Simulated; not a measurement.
# Al2O2Br2, r2SCAN: a self-consistent calculation at fixed positions

Program: an electronic-structure code (development build), plane waves with its own PAW datasets. The cell is a known structure type with other elements put in, then strained and with its atoms displaced. It was generated, and needn't be a real material.

## Input

Lengths are in Å, energies in eV and positions fractional. Keys for the starting density, mixing and convergence are left out.

```yaml
crystal:
  lattice:
    - [3.55982, 0.004065, 0.030466]
    - [0.004065, 3.561348, -0.018626]
    - [0.057784, -0.035328, 6.975214]
  atoms:
    - { symbol: Al, position: [0.047108, 0.537954, 0.173289] }
    - { symbol: Al, position: [0.504939, 0.01621, 0.831807] }
    - { symbol: O, position: [0.928088, 0.918819, 0.008323] }
    - { symbol: O, position: [0.442772, 0.465756, 0.979613] }
    - { symbol: Br, position: [0.012623, 0.470914, 0.63693] }
    - { symbol: Br, position: [0.517616, 0.026012, 0.349408] }
kpoints:
  mp_grid: { grid: [5, 5, 3], shift: [0.0, 0.5, 0.5] }
magnetization:
  spin_polarized: false
scf:
  occupations: { method: fermi_dirac }
  lower_state_search: "off"
hamiltonian:
  pseudopotentials: { kind: paw }
  xc: r2scan
basis:
  ecutwfc: 500
```

## Result

- Free energy: -7806.1423 eV per cell, -1301.0237 eV per atom (its zero depends on the PAW datasets)
- Energy extrapolated to zero smearing: -7806.1336 eV per cell
- Valence electrons: 32
- k-points at the start of the run: 38
- Spin: not polarised

Electrons near each atom are the smooth valence density's integral over a sphere (radii in Å: Al 1.40, O 0.95, Br 1.40). The spheres may overlap, only waves up to 11 Å⁻¹ are summed, and the values aren't ionic charges.

| Atom | Electrons |
|---|---|
| Al 1 | 2.29 |
| Al 2 | 2.14 |
| O 3 | 5.75 |
| O 4 | 5.75 |
| Br 5 | 6.19 |
| Br 6 | 6.20 |

Long-wave Fourier components of the smooth valence density, as its integral over the cell times exp(-iG·r), in electrons:

| h k l | d, Å | Re | Im |
|---|---|---|---|
| 0 0 1 | 6.974 | 6.25 | 0.10 |
| 0 1 0 | 3.561 | -0.51 | 0.17 |
| 1 0 0 | 3.559 | -0.17 | 0.33 |
| 0 0 2 | 3.487 | 7.57 | 0.62 |
| 1 0 1 | 3.192 | 0.27 | 3.80 |
| 0 1 -1 | 3.185 | -0.69 | 7.08 |
| 0 1 1 | 3.159 | 0.22 | -3.02 |
| 1 0 -1 | 3.149 | -1.02 | -3.12 |
| 1 1 0 | 2.521 | 1.74 | 5.94 |
| 1 -1 0 | 2.514 | 4.07 | 0.70 |
| 1 0 2 | 2.512 | 0.42 | -4.92 |
| 0 1 -2 | 2.505 | -1.03 | -1.23 |
| 0 1 2 | 2.479 | -0.17 | 3.59 |
| 1 0 -2 | 2.470 | 0.11 | 5.36 |

This state isn't known to be the ground state.
